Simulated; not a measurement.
# CaMgP2O6, revPBE: a self-consistent calculation at fixed positions

Program: an electronic-structure code (development build), plane waves with its own PAW datasets. The cell is a known structure type with other elements put in, at an estimated volume. It was generated, and needn't be a real material.

## Input

Lengths are in Å, energies in eV and positions fractional. Keys for the starting density, mixing and convergence are left out.

```yaml
crystal:
  lattice:
    - [5.054966, 0.0, 0.0]
    - [-2.527483, 4.377732, 0.0]
    - [-2.527483, 1.45924, 5.609268]
  atoms:
    - { symbol: Ca, position: [0.0, 0.0, 0.0] }
    - { symbol: Mg, position: [0.5, 0.5, 0.5] }
    - { symbol: P, position: [0.24293, 0.75707, 0.72879] }
    - { symbol: P, position: [0.75707, 0.24293, 0.27121] }
    - { symbol: O, position: [0.49182, 0.72058, 0.73176] }
    - { symbol: O, position: [0.27942, 0.03948, 0.73176] }
    - { symbol: O, position: [0.96052, 0.50818, 0.73176] }
    - { symbol: O, position: [0.50818, 0.27942, 0.26824] }
    - { symbol: O, position: [0.72058, 0.96052, 0.26824] }
    - { symbol: O, position: [0.03948, 0.49182, 0.26824] }
kpoints:
  mp_grid: { grid: [4, 4, 3], shift: [0.5, 0.5, 0.5] }
magnetization:
  spin_polarized: false
scf:
  occupations: { method: cold, width: 0.1561 }
  lower_state_search: "off"
hamiltonian:
  pseudopotentials: { kind: paw }
  xc: revpbe
basis:
  ecutwfc: 420
```

## Result

- Free energy: -8671.8705 eV per cell, -867.1870 eV per atom (its zero depends on the PAW datasets)
- Energy extrapolated to zero smearing: -8671.8709 eV per cell
- Valence electrons: 66
- k-points at the start of the run: 24
- Spin: not polarised

Electrons near each atom are the smooth valence density's integral over a sphere (radii in Å: Ca 1.40, Mg 1.40, P 1.39, O 0.95). The spheres may overlap, only waves up to 11 Å⁻¹ are summed, and the values aren't ionic charges.

| Atom | Electrons |
|---|---|
| Ca 1 | 8.38 |
| Mg 2 | 9.09 |
| P 3 | 11.73 |
| P 4 | 11.73 |
| O 5 | 6.12 |
| O 6 | 6.12 |
| O 7 | 6.12 |
| O 8 | 6.12 |
| O 9 | 6.12 |
| O 10 | 6.12 |

Long-wave Fourier components of the smooth valence density, as its integral over the cell times exp(-iG·r), in electrons:

| h k l | d, Å | Re | Im |
|---|---|---|---|
| 0 0 1 | 5.609 | -5.39 | 0.00 |
| 1 0 0 | 4.237 | -2.96 | 0.00 |
| 0 1 0 | 4.237 | -2.96 | 0.00 |
| 1 -1 -1 | 4.237 | -2.96 | 0.00 |
| 1 0 -1 | 3.884 | 1.69 | 0.00 |
| 0 1 1 | 3.884 | 1.70 | 0.00 |
| 1 -1 0 | 3.884 | 1.69 | 0.00 |
| 0 1 -1 | 3.033 | 23.3 | 0.00 |
| 1 0 1 | 3.033 | 23.3 | 0.00 |
| 1 -1 -2 | 3.033 | 23.3 | 0.00 |
| 0 0 2 | 2.805 | -15.7 | 0.00 |
| 1 0 -2 | 2.668 | 2.12 | 0.00 |
| 0 1 2 | 2.668 | 2.12 | 0.00 |
| 1 -1 1 | 2.668 | 2.11 | 0.00 |

This state isn't known to be the ground state.
